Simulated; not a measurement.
# Re2Ru2, a composed functional: a self-consistent calculation at fixed positions

Program: an electronic-structure code (development build), plane waves with its own PAW datasets. The cell is a known structure type with other elements put in, at an estimated volume. It was generated, and needn't be a real material.

## Input

Lengths are in Å, energies in eV and positions fractional. Keys for the starting density, mixing and convergence are left out.

```yaml
crystal:
  lattice:
    - [4.42133533, 0.0, 0.0]
    - [0.0, 2.75769809, 0.0]
    - [0.0, 0.0, 4.71347719]
  atoms:
    - { symbol: Re, position: [0.25, 0.0, 0.182], spin: 2.0 }
    - { symbol: Re, position: [0.75, 0.0, 0.818], spin: -2.0 }
    - { symbol: Ru, position: [0.25, 0.5, 0.672], spin: 2.0 }
    - { symbol: Ru, position: [0.75, 0.5, 0.328], spin: -2.0 }
kpoints:
  mp_grid: { grid: [2, 4, 2], shift: [0, 0, 0] }
magnetization:
  spin_polarized: true
scf:
  occupations: { method: fermi_dirac }
hamiltonian:
  pseudopotentials: { kind: paw }
  xc:
    exchange: pbe
    correlation: pbe
    exx: { coeff: 0.481, omega: 0.211 }
basis:
  ecutwfc: 420
```

## Result

The hybrid ran on the mesh above. Its free energy and density were then corrected to a 4×6×4 mesh, by adding the change that a PBE run showed between the two meshes.

- Free energy: -33504.6461 eV per cell, -8376.1615 eV per atom (its zero depends on the PAW datasets)
- Valence electrons: 62
- k-points at the start of the run: 12
- Spin: collinear
- Total spin moment of the cell: about 0.0 μB

Electrons near each atom are the smooth valence density's integral over a sphere (radii in Å: Re 1.40, Ru 1.40). The spheres may overlap, only waves up to 11 Å⁻¹ are summed, and the values aren't ionic charges. The spin moments are the program's own, from other spheres that don't overlap.

| Atom | Electrons | Spin moment, μB |
|---|---|---|
| Re 1 | 13.77 | 0.15 |
| Re 2 | 13.77 | -0.15 |
| Ru 3 | 15.53 | 0.07 |
| Ru 4 | 15.53 | -0.07 |

Long-wave Fourier components of the smooth valence density, as its integral over the cell times exp(-iG·r), in electrons:

| h k l | d, Å | Re | Im |
|---|---|---|---|
| 0 0 1 | 4.713 | -2.56 | 0.00 |
| 1 0 1 | 3.225 | 2.16 | 0.00 |
| 1 0 -1 | 3.225 | -2.16 | 0.00 |
| 0 1 0 | 2.758 | -2.93 | 0.00 |
| 0 1 1 | 2.380 | 12.0 | 0.00 |
| 0 1 -1 | 2.380 | 12.0 | 0.00 |
| 0 0 2 | 2.357 | -15.9 | 0.00 |
| 2 0 0 | 2.211 | -23.9 | 0.00 |
| 1 1 1 | 2.096 | -19.7 | 0.00 |
| 1 1 -1 | 2.096 | 19.7 | 0.00 |
| 1 -1 1 | 2.096 | -19.7 | 0.00 |
| 1 -1 -1 | 2.096 | 19.7 | 0.00 |
| 1 0 2 | 2.080 | -17.3 | 0.00 |
| 1 0 -2 | 2.080 | 17.3 | 0.00 |

This state isn't known to be the ground state.
